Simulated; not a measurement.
# Sr2Mo2O8, r2SCAN: a self-consistent calculation at fixed positions

Program: an electronic-structure code (development build), plane waves with its own PAW datasets. The cell matches entry 4001303 of the Crystallography Open Database, at 1.014 times its volume per atom.

## Input

Lengths are in Å, energies in eV and positions fractional. Keys for the starting density, mixing and convergence are left out.

```yaml
crystal:
  lattice:
    - [-2.71016901, 2.71016901, 6.04099354]
    - [2.71016901, -2.71016901, 6.04099354]
    - [2.71016901, 2.71016901, -6.04099354]
  atoms:
    - { symbol: Sr, position: [0.875, 0.625, 0.25] }
    - { symbol: Sr, position: [0.125, 0.375, 0.75] }
    - { symbol: Mo, position: [0.375, 0.125, 0.25] }
    - { symbol: Mo, position: [0.625, 0.875, 0.75] }
    - { symbol: O, position: [0.1579, 0.2806, 0.3519] }
    - { symbol: O, position: [0.7806, 0.9287, 0.1227] }
    - { symbol: O, position: [0.4287, 0.806, 0.1481] }
    - { symbol: O, position: [0.306, 0.6579, 0.3773] }
    - { symbol: O, position: [0.8421, 0.7194, 0.6481] }
    - { symbol: O, position: [0.2194, 0.0713, 0.8773] }
    - { symbol: O, position: [0.5713, 0.194, 0.8519] }
    - { symbol: O, position: [0.694, 0.3421, 0.6227] }
kpoints:
  mp_grid: { grid: [4, 4, 5], shift: [0.0, 0.0, 0.0] }
magnetization:
  spin_polarized: false
scf:
  occupations: { method: fermi_dirac }
  lower_state_search: "off"
hamiltonian:
  pseudopotentials: { kind: paw }
  xc: r2scan
basis:
  ecutwfc: 500
```

## Result

- Free energy: -21606.5493 eV per cell, -1800.5458 eV per atom (its zero depends on the PAW datasets)
- Energy extrapolated to zero smearing: -21606.5493 eV per cell
- Valence electrons: 96
- k-points at the start of the run: 42
- Spin: not polarised

Electrons near each atom are the smooth valence density's integral over a sphere (radii in Å: Sr 1.40, Mo 1.40, O 0.95). The spheres may overlap, only waves up to 11 Å⁻¹ are summed, and the values aren't ionic charges.

| Atom | Electrons |
|---|---|
| Sr 1 | 8.01 |
| Sr 2 | 8.01 |
| Mo 3 | 14.25 |
| Mo 4 | 14.25 |
| O 5 | 5.77 |
| O 6 | 5.77 |
| O 7 | 5.77 |
| O 8 | 5.77 |
| O 9 | 5.77 |
| O 10 | 5.77 |
| O 11 | 5.77 |
| O 12 | 5.77 |

Long-wave Fourier components of the smooth valence density, as its integral over the cell times exp(-iG·r), in electrons:

| h k l | d, Å | Re | Im |
|---|---|---|---|
| 0 1 0 | 4.946 | 10.6 | 0.00 |
| 0 1 -1 | 4.946 | 10.6 | 0.00 |
| 1 0 0 | 4.946 | -10.6 | 0.00 |
| 1 0 -1 | 4.946 | 10.6 | 0.00 |
| 0 2 -1 | 3.236 | 27.1 | 0.00 |
| 1 1 0 | 3.236 | -27.1 | 0.00 |
| 2 0 -1 | 3.236 | -27.1 | 0.00 |
| 1 1 -2 | 3.236 | 27.1 | 0.00 |
| 1 2 -1 | 3.233 | -12.2 | 0.00 |
| 1 2 -2 | 3.233 | 12.2 | 0.00 |
| 2 1 -1 | 3.233 | -12.2 | 0.00 |
| 2 1 -2 | 3.233 | -12.2 | 0.00 |
| 2 2 -2 | 3.021 | -7.63 | 0.00 |
| 1 -1 -1 | 2.710 | 2.91 | 0.00 |

This state isn't known to be the ground state.
